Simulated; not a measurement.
# F5ZrV, PBE: a self-consistent calculation at fixed positions

Program: an electronic-structure code (development build), plane waves with its own PAW datasets. The cell is a crystal's, with a point defect. It was generated, and needn't be a real material.

## Input

Lengths are in Å, energies in eV and positions fractional. Keys for the starting density, mixing and convergence are left out.

```yaml
crystal:
  lattice:
    - [-0.000911, 4.042338, 4.084693]
    - [4.058558, -0.004455, 4.088237]
    - [4.074949, 4.062274, -0.020846]
  atoms:
    - { symbol: F, position: [0.251035, 0.761616, 0.238523] }
    - { symbol: F, position: [0.238372, 0.749328, 0.756318] }
    - { symbol: F, position: [0.76022, 0.250487, 0.750505] }
    - { symbol: F, position: [0.751271, 0.237217, 0.246658] }
    - { symbol: F, position: [0.755979, 0.752052, 0.240983] }
    - { symbol: Zr, position: [0.997506, 0.999067, 0.005617] }
    - { symbol: V, position: [0.498427, 0.494379, 0.501498] }
kpoints:
  mp_grid: { grid: [4, 4, 4], shift: [0.0, 0.0, 0.0] }
magnetization:
  spin_polarized: false
scf:
  occupations: { method: fermi_dirac }
  lower_state_search: "off"
hamiltonian:
  pseudopotentials: { kind: paw }
  xc: pbe
basis:
  ecutwfc: 420
```

## Result

- Free energy: -11142.5680 eV per cell, -1591.7954 eV per atom (its zero depends on the PAW datasets)
- Energy extrapolated to zero smearing: -11142.3489 eV per cell
- Valence electrons: 60
- k-points at the start of the run: 36
- Spin: not polarised

Electrons near each atom are the smooth valence density's integral over a sphere (radii in Å: F 0.96, Zr 1.40, V 1.40). The spheres may overlap, only waves up to 11 Å⁻¹ are summed, and the values aren't ionic charges.

| Atom | Electrons |
|---|---|
| F 1 | 6.75 |
| F 2 | 6.74 |
| F 3 | 6.75 |
| F 4 | 6.76 |
| F 5 | 6.74 |
| Zr 6 | 10.51 |
| V 7 | 12.01 |

Long-wave Fourier components of the smooth valence density, as its integral over the cell times exp(-iG·r), in electrons:

| h k l | d, Å | Re | Im |
|---|---|---|---|
| 0 0 1 | 4.725 | -0.81 | -6.45 |
| 0 1 0 | 4.699 | -1.00 | 5.99 |
| 1 0 0 | 4.694 | -0.91 | 6.31 |
| 1 1 1 | 4.693 | -1.30 | 5.84 |
| 1 1 0 | 4.097 | 35.7 | 1.01 |
| 0 1 1 | 4.067 | 23.7 | -0.14 |
| 1 0 1 | 4.054 | 23.6 | 0.28 |
| 1 0 -1 | 2.893 | 8.27 | -0.17 |
| 0 1 -1 | 2.890 | 8.28 | 2.36 |
| 1 2 1 | 2.880 | 8.24 | -1.37 |
| 1 1 2 | 2.877 | -2.30 | -0.28 |
| 2 1 1 | 2.873 | 8.18 | 2.44 |
| 1 -1 0 | 2.866 | -2.29 | -0.21 |
| 1 1 -1 | 2.474 | -2.24 | -4.91 |

This state isn't known to be the ground state.
